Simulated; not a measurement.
# Er4Re8, PBE +U: a self-consistent calculation at fixed positions

Program: an electronic-structure code (development build), plane waves with its own PAW datasets. The cell is a known structure type with other elements put in, at an estimated volume. It was generated, and needn't be a real material.

## Input

Lengths are in Å, energies in eV and positions fractional. Keys for the starting density, mixing and convergence are left out.

```yaml
crystal:
  lattice:
    - [4.27983478, 7.41288943, 0.0]
    - [-2.13991739, 3.70644472, 0.0]
    - [0.0, 0.0, 6.91749828]
  atoms:
    - { symbol: Er, position: [0.0, 0.0, 0.25], spin: 3.0 }
    - { symbol: Er, position: [0.5, 0.0, 0.25], spin: 3.0 }
    - { symbol: Er, position: [0.0, 0.0, 0.75], spin: 3.0 }
    - { symbol: Er, position: [0.5, 0.0, 0.75], spin: 3.0 }
    - { symbol: Re, position: [0.16665, 0.3334, 0.04106], spin: 2.0 }
    - { symbol: Re, position: [0.66665, 0.3334, 0.04106], spin: 2.0 }
    - { symbol: Re, position: [0.3333, 0.6667, 0.54106], spin: 2.0 }
    - { symbol: Re, position: [0.8333, 0.6667, 0.54106], spin: 2.0 }
    - { symbol: Re, position: [0.16665, 0.3334, 0.45894], spin: 2.0 }
    - { symbol: Re, position: [0.66665, 0.3334, 0.45894], spin: 2.0 }
    - { symbol: Re, position: [0.33335, 0.6667, 0.95894], spin: 2.0 }
    - { symbol: Re, position: [0.83335, 0.6667, 0.95894], spin: 2.0 }
kpoints:
  mp_grid: { grid: [3, 5, 3], shift: [0.0, 0.0, 0.0] }
magnetization:
  spin_polarized: true
scf:
  occupations: { method: methfessel_paxton, width: 0.109 }
hamiltonian:
  pseudopotentials: { kind: paw }
  xc: pbe
  hubbard:
    projectors: all-electron-ortho-atomic
    sites:
      - { species: Er, l: f, u: 7.18, j: 0.51 }
      - { species: Re, l: d, u: 3.06, j: 0.74 }
basis:
  ecutwfc: 420
```

## Result

- Free energy: -135268.3557 eV per cell, -11272.3630 eV per atom (its zero depends on the PAW datasets)
- Energy extrapolated to zero smearing: -135268.3569 eV per cell
- Valence electrons: 208
- k-points at the start of the run: 23 (the crystal's symmetry wasn't imposed)
- Spin: collinear

Electrons near each atom are the smooth valence density's integral over a sphere (radii in Å: Er 1.40, Re 1.40). The spheres may overlap, only waves up to 11 Å⁻¹ are summed, and the values aren't ionic charges. The spin moments are the program's own, from other spheres that don't overlap.

| Atom | Electrons | Spin moment, μB |
|---|---|---|
| Er 1 | 20.17 | 3.03 |
| Er 2 | 20.17 | 3.03 |
| Er 3 | 20.17 | 3.03 |
| Er 4 | 20.17 | 3.03 |
| Re 5 | 13.94 | 0.03 |
| Re 6 | 13.94 | 0.03 |
| Re 7 | 13.94 | 0.03 |
| Re 8 | 13.94 | 0.03 |
| Re 9 | 13.94 | 0.03 |
| Re 10 | 13.94 | 0.03 |
| Re 11 | 13.94 | 0.03 |
| Re 12 | 13.94 | 0.03 |

Long-wave Fourier components of the smooth valence density, as its integral over the cell times exp(-iG·r), in electrons:

| h k l | d, Å | Re | Im |
|---|---|---|---|
| 0 1 0 | 3.706 | 25.1 | 0.01 |
| 2 0 0 | 3.706 | 25.1 | -0.01 |
| 2 1 0 | 3.706 | 25.1 | 0.01 |
| 0 0 2 | 3.459 | 3.14 | 0.00 |
| 0 1 1 | 3.267 | -15.9 | 0.01 |
| 0 1 -1 | 3.267 | 15.9 | 0.00 |
| 2 0 1 | 3.267 | -15.9 | 0.00 |
| 2 0 -1 | 3.267 | 15.9 | 0.01 |
| 2 1 1 | 3.267 | 15.9 | 0.00 |
| 2 1 -1 | 3.267 | -15.9 | 0.01 |
| 0 1 2 | 2.529 | -73.7 | 0.01 |
| 0 1 -2 | 2.529 | -73.7 | 0.01 |
| 2 0 2 | 2.529 | -73.7 | 0.00 |
| 2 0 -2 | 2.529 | -73.7 | -0.01 |

This state isn't known to be the ground state. An open f shell has many self-consistent states, and a run often ends in a higher one.
